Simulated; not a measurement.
# Te4Fe3O8Cl, r2SCAN +U: a self-consistent calculation at fixed positions

Program: an electronic-structure code (development build), plane waves with its own PAW datasets. The cell is a known structure type with other elements put in, at an estimated volume. It was generated, and needn't be a real material.

## Input

Lengths are in Å, energies in eV and positions fractional. Keys for the starting density, mixing and convergence are left out.

```yaml
crystal:
  lattice:
    - [4.019435, 0.0, 0.0]
    - [0.0, 4.019435, 0.0]
    - [0.0, 0.0, 15.698356]
  atoms:
    - { symbol: Te, position: [0.0, 0.0, 0.0] }
    - { symbol: Te, position: [0.0, 0.0, 0.237] }
    - { symbol: Te, position: [0.0, 0.0, 0.501] }
    - { symbol: Te, position: [0.0, 0.0, 0.745] }
    - { symbol: Fe, position: [0.5, 0.5, 0.363] }
    - { symbol: Fe, position: [0.5, 0.5, 0.619] }
    - { symbol: Fe, position: [0.5, 0.5, 0.87] }
    - { symbol: O, position: [0.5, 0.0, 0.339] }
    - { symbol: O, position: [0.0, 0.5, 0.339] }
    - { symbol: O, position: [0.5, 0.5, 0.478] }
    - { symbol: O, position: [0.5, 0.0, 0.607] }
    - { symbol: O, position: [0.0, 0.5, 0.607] }
    - { symbol: O, position: [0.5, 0.5, 0.747] }
    - { symbol: O, position: [0.5, 0.0, 0.915] }
    - { symbol: O, position: [0.0, 0.5, 0.915] }
    - { symbol: Cl, position: [0.5, 0.5, 0.121] }
kpoints:
  mp_grid: { grid: [5, 5, 2], shift: [0.0, 0.0, 0.5] }
magnetization:
  spin_polarized: false
scf:
  occupations: { method: fermi_dirac, width: 0.0108 }
  lower_state_search: "off"
hamiltonian:
  pseudopotentials: { kind: paw }
  xc: r2scan
  hubbard:
    projectors: all-electron-ortho-atomic
    sites: [{ species: Fe, l: d, u_eff: 5.6 }]
basis:
  ecutwfc: 500
```

## Result

- Free energy: -47042.7666 eV per cell, -2940.1729 eV per atom (its zero depends on the PAW datasets)
- Energy extrapolated to zero smearing: -47042.7619 eV per cell
- Valence electrons: 167
- k-points at the start of the run: 6
- Spin: not polarised

Electrons near each atom are the smooth valence density's integral over a sphere (radii in Å: Te 1.40, Fe 1.40, O 0.95, Cl 1.28). The spheres may overlap, only waves up to 11 Å⁻¹ are summed, and the values aren't ionic charges.

| Atom | Electrons |
|---|---|
| Te 1 | 13.64 |
| Te 2 | 13.62 |
| Te 3 | 13.49 |
| Te 4 | 13.64 |
| Fe 5 | 16.09 |
| Fe 6 | 15.92 |
| Fe 7 | 15.52 |
| O 8 | 5.52 |
| O 9 | 5.52 |
| O 10 | 5.59 |
| O 11 | 5.54 |
| O 12 | 5.54 |
| O 13 | 5.55 |
| O 14 | 5.54 |
| O 15 | 5.54 |
| Cl 16 | 6.12 |

Eigenvalues of the Hubbard occupation matrices (for one spin):

- Fe 5 3d: 0.14 0.14 0.96 0.98 0.98
- Fe 6 3d: 0.12 0.14 0.97 0.98 0.98
- Fe 7 3d: 0.09 0.11 0.98 0.99 0.99

Long-wave Fourier components of the smooth valence density, as its integral over the cell times exp(-iG·r), in electrons:

| h k l | d, Å | Re | Im |
|---|---|---|---|
| 0 0 1 | 15.698 | -16.7 | 14.2 |
| 0 0 2 | 7.849 | 1.27 | 15.7 |
| 0 0 3 | 5.233 | 14.8 | 20.0 |
| 0 1 0 | 4.019 | -8.49 | 0.00 |
| 1 0 0 | 4.019 | -8.49 | 0.00 |
| 0 0 4 | 3.925 | -9.88 | -3.90 |
| 0 1 1 | 3.894 | 11.4 | -9.34 |
| 0 1 -1 | 3.894 | 11.4 | 9.34 |
| 1 0 1 | 3.894 | 11.4 | -9.34 |
| 1 0 -1 | 3.894 | 11.4 | 9.34 |
| 0 1 2 | 3.578 | 1.66 | -11.6 |
| 0 1 -2 | 3.578 | 1.66 | 11.6 |
| 1 0 2 | 3.578 | 1.66 | -11.6 |
| 1 0 -2 | 3.578 | 1.66 | 11.6 |

This state isn't known to be the ground state.
